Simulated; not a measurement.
# Sm2B2Pd6, PBE: a self-consistent calculation at fixed positions

Program: an electronic-structure code (development build), plane waves with its own PAW datasets. The cell is strained, with displaced atoms. It was generated, and needn't be a real material.

## Input

Lengths are in Å, energies in eV and positions fractional. Keys for the starting density, mixing and convergence are left out.

```yaml
crystal:
  lattice:
    - [8.402378, -0.385315, 0.152098]
    - [-0.192658, 4.240218, -0.028917]
    - [0.076049, -0.028917, 4.407284]
  atoms:
    - { symbol: Sm, position: [0.995182, 0.007149, 0.008926] }
    - { symbol: Sm, position: [0.513077, 0.032779, 0.985626] }
    - { symbol: B, position: [0.251066, 0.514867, 0.498126] }
    - { symbol: B, position: [0.749661, 0.484733, 0.504101] }
    - { symbol: Pd, position: [0.001089, 0.495864, 0.510194] }
    - { symbol: Pd, position: [0.508692, 0.481901, 0.497132] }
    - { symbol: Pd, position: [0.255402, 0.024853, 0.509086] }
    - { symbol: Pd, position: [0.763839, 0.970399, 0.487385] }
    - { symbol: Pd, position: [0.256149, 0.522213, 0.999126] }
    - { symbol: Pd, position: [0.748982, 0.494037, 0.989197] }
kpoints:
  mp_grid: { grid: [2, 4, 4], shift: [0.5, 0.5, 0.5] }
magnetization:
  spin_polarized: false
scf:
  occupations: { method: fermi_dirac }
  lower_state_search: "off"
hamiltonian:
  pseudopotentials: { kind: paw }
  xc: pbe
basis:
  ecutwfc: 420
```

## Result

- Free energy: -58633.9783 eV per cell, -5863.3978 eV per atom (its zero depends on the PAW datasets)
- Energy extrapolated to zero smearing: -58633.1287 eV per cell
- Valence electrons: 146
- k-points at the start of the run: 16
- Spin: not polarised

Electrons near each atom are the smooth valence density's integral over a sphere (radii in Å: Sm 1.40, B 1.15, Pd 1.40). The spheres may overlap, only waves up to 11 Å⁻¹ are summed, and the values aren't ionic charges.

| Atom | Electrons |
|---|---|
| Sm 1 | 13.77 |
| Sm 2 | 13.79 |
| B 3 | 3.10 |
| B 4 | 3.23 |
| Pd 5 | 17.54 |
| Pd 6 | 17.57 |
| Pd 7 | 17.50 |
| Pd 8 | 17.56 |
| Pd 9 | 17.41 |
| Pd 10 | 17.53 |

Long-wave Fourier components of the smooth valence density, as its integral over the cell times exp(-iG·r), in electrons:

| h k l | d, Å | Re | Im |
|---|---|---|---|
| 1 0 0 | 8.373 | 0.17 | 2.39 |
| 0 0 1 | 4.405 | -10.1 | 1.84 |
| 0 1 0 | 4.227 | -10.4 | -2.98 |
| 2 0 0 | 4.186 | -9.93 | 1.45 |
| 1 0 1 | 3.955 | -0.38 | 0.01 |
| 1 -1 0 | 3.919 | 3.11 | -2.87 |
| 1 0 -1 | 3.844 | -2.16 | 1.14 |
| 1 1 0 | 3.643 | -0.13 | 3.28 |
| 2 -1 0 | 3.119 | -2.12 | 8.10 |
| 2 0 1 | 3.088 | -3.25 | -1.35 |
| 0 1 -1 | 3.067 | -3.53 | 1.72 |
| 0 1 1 | 3.033 | -2.68 | -1.09 |
| 2 0 -1 | 2.984 | -3.90 | -1.69 |
| 1 -1 1 | 2.967 | -3.21 | -0.90 |

This state isn't known to be the ground state.
